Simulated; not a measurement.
# Hg6P2O8, r2SCAN: a self-consistent calculation at fixed positions

Program: an electronic-structure code (development build), plane waves with its own PAW datasets. The cell is a known structure type with other elements put in, then strained and with its atoms displaced. It was generated, and needn't be a real material.

## Input

Lengths are in Å, energies in eV and positions fractional. Keys for the starting density, mixing and convergence are left out.

```yaml
crystal:
  lattice:
    - [6.267775, 0.000412, -0.051329]
    - [0.000412, 6.402273, -0.021235]
    - [-0.051329, -0.021235, 6.414658]
  atoms:
    - { symbol: Hg, position: [0.262783, 0.004233, 0.499374] }
    - { symbol: Hg, position: [0.543672, 0.247278, 0.984443] }
    - { symbol: Hg, position: [0.763257, 0.025838, 0.491383] }
    - { symbol: Hg, position: [0.512907, 0.768756, 0.997268] }
    - { symbol: Hg, position: [0.999969, 0.494221, 0.246795] }
    - { symbol: Hg, position: [0.993097, 0.491725, 0.745682] }
    - { symbol: P, position: [0.998275, 0.994337, 0.999963] }
    - { symbol: P, position: [0.502801, 0.496287, 0.505858] }
    - { symbol: O, position: [0.159615, 0.149212, 0.147924] }
    - { symbol: O, position: [0.659232, 0.322721, 0.358448] }
    - { symbol: O, position: [0.888212, 0.850107, 0.144292] }
    - { symbol: O, position: [0.342545, 0.636023, 0.337768] }
    - { symbol: O, position: [0.123562, 0.845731, 0.828727] }
    - { symbol: O, position: [0.632132, 0.646976, 0.647338] }
    - { symbol: O, position: [0.891812, 0.150042, 0.8425] }
    - { symbol: O, position: [0.322069, 0.351331, 0.637829] }
kpoints:
  mp_grid: { grid: [3, 3, 3], shift: [0.5, 0.5, 0.0] }
magnetization:
  spin_polarized: false
scf:
  occupations: { method: cold, width: 0.0162 }
  lower_state_search: "off"
hamiltonian:
  pseudopotentials: { kind: paw }
  xc: r2scan
basis:
  ecutwfc: 500
```

## Result

- Free energy: -89026.9076 eV per cell, -5564.1817 eV per atom (its zero depends on the PAW datasets)
- Energy extrapolated to zero smearing: -89026.9073 eV per cell
- Valence electrons: 178
- k-points at the start of the run: 14
- Spin: not polarised

Electrons near each atom are the smooth valence density's integral over a sphere (radii in Å: Hg 1.40, P 1.39, O 0.95). The spheres may overlap, only waves up to 11 Å⁻¹ are summed, and the values aren't ionic charges.

| Atom | Electrons |
|---|---|
| Hg 1 | 18.39 |
| Hg 2 | 18.42 |
| Hg 3 | 18.49 |
| Hg 4 | 18.42 |
| Hg 5 | 18.40 |
| Hg 6 | 18.40 |
| P 7 | 8.69 |
| P 8 | 7.35 |
| O 9 | 5.69 |
| O 10 | 5.68 |
| O 11 | 5.92 |
| O 12 | 5.67 |
| O 13 | 5.73 |
| O 14 | 5.83 |
| O 15 | 5.85 |
| O 16 | 5.70 |

Long-wave Fourier components of the smooth valence density, as its integral over the cell times exp(-iG·r), in electrons:

| h k l | d, Å | Re | Im |
|---|---|---|---|
| 0 0 1 | 6.414 | -1.03 | 1.46 |
| 0 1 0 | 6.402 | 2.53 | -5.68 |
| 1 0 0 | 6.267 | 4.04 | 4.63 |
| 0 1 -1 | 4.546 | -10.1 | 4.84 |
| 1 0 -1 | 4.519 | -9.83 | 5.90 |
| 0 1 1 | 4.516 | -8.81 | 3.19 |
| 1 1 0 | 4.479 | -7.88 | -1.78 |
| 1 -1 0 | 4.478 | -17.7 | 1.64 |
| 1 0 1 | 4.447 | -10.9 | 4.70 |
| 1 1 -1 | 3.700 | -3.41 | -0.25 |
| 1 -1 -1 | 3.684 | -2.00 | -2.26 |
| 1 -1 1 | 3.660 | -0.12 | 1.23 |
| 1 1 1 | 3.644 | 1.33 | -0.51 |
| 0 0 2 | 3.207 | 17.6 | 1.97 |

This state isn't known to be the ground state.
